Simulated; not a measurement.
# Mo2Rb4O8, PBE: a self-consistent calculation at fixed positions

Program: an electronic-structure code (development build), plane waves with its own PAW datasets. The cell is a slab in vacuum. It was generated, and needn't be a real material.

## Input

Lengths are in Å, energies in eV and positions fractional. Keys for the starting density, mixing and convergence are left out.

```yaml
crystal:
  lattice:
    - [6.068489, 0.0, 0.0]
    - [-0.057129, -7.66585, 0.0]
    - [0.0, 0.0, 15.713519]
  atoms:
    - { symbol: Mo, position: [0.756588, 0.085149, 0.314918] }
    - { symbol: Mo, position: [0.752204, 0.282192, 0.054992] }
    - { symbol: Rb, position: [0.255914, 0.955764, 0.195977] }
    - { symbol: Rb, position: [0.248546, 0.409288, 0.17242] }
    - { symbol: O, position: [0.25825, 0.685995, 0.065513] }
    - { symbol: O, position: [0.261639, 0.682334, 0.306169] }
    - { symbol: O, position: [0.748045, 0.892803, 0.249568] }
    - { symbol: O, position: [0.74828, 0.478989, 0.124797] }
    - { symbol: Rb, position: [0.745982, 0.799654, 0.073358] }
    - { symbol: Rb, position: [0.755838, 0.559394, 0.298225] }
    - { symbol: O, position: [0.994226, 0.217284, 0.287225] }
    - { symbol: O, position: [0.996744, 0.156403, 0.081768] }
    - { symbol: O, position: [0.508595, 0.156419, 0.077925] }
    - { symbol: O, position: [0.515275, 0.215468, 0.291412] }
kpoints:
  mp_grid: { grid: [3, 3, 1], shift: [0.0, 0.0, 0.0] }
magnetization:
  spin_polarized: false
scf:
  occupations: { method: fermi_dirac }
  lower_state_search: "off"
hamiltonian:
  pseudopotentials: { kind: paw }
  xc: pbe
basis:
  ecutwfc: 420
```

## Result

- Free energy: -27516.7275 eV per cell, -1965.4805 eV per atom (its zero depends on the PAW datasets)
- Energy extrapolated to zero smearing: -27516.3829 eV per cell
- Valence electrons: 112
- k-points at the start of the run: 5
- Spin: not polarised

Electrons near each atom are the smooth valence density's integral over a sphere (radii in Å: Mo 1.40, Rb 1.40, O 0.95). The spheres may overlap, only waves up to 11 Å⁻¹ are summed, and the values aren't ionic charges.

| Atom | Electrons |
|---|---|
| Mo 1 | 13.53 |
| Mo 2 | 13.39 |
| Rb 3 | 7.49 |
| Rb 4 | 7.50 |
| O 5 | 5.32 |
| O 6 | 5.31 |
| O 7 | 5.65 |
| O 8 | 5.60 |
| Rb 9 | 7.47 |
| Rb 10 | 7.47 |
| O 11 | 5.62 |
| O 12 | 5.60 |
| O 13 | 5.62 |
| O 14 | 5.61 |

Long-wave Fourier components of the smooth valence density, as its integral over the cell times exp(-iG·r), in electrons:

| h k l | d, Å | Re | Im |
|---|---|---|---|
| 0 0 1 | 15.713 | 34.7 | -80.5 |
| 0 0 2 | 7.857 | -21.4 | -22.7 |
| 0 1 0 | 7.666 | 7.11 | -17.6 |
| 0 1 1 | 6.890 | -13.9 | -14.3 |
| 0 1 -1 | 6.890 | 7.75 | -0.43 |
| 1 0 0 | 6.068 | -0.32 | 23.6 |
| 1 0 1 | 5.661 | 13.5 | 5.58 |
| 1 0 -1 | 5.661 | -14.3 | 5.60 |
| 0 1 2 | 5.487 | -10.4 | 4.04 |
| 0 1 -2 | 5.487 | -2.60 | -6.35 |
| 0 0 3 | 5.238 | 21.1 | -7.75 |
| 1 0 2 | 4.803 | -4.02 | 2.57 |
| 1 0 -2 | 4.803 | 2.99 | 2.21 |
| 1 -1 0 | 4.775 | -14.1 | 7.14 |

This state isn't known to be the ground state.
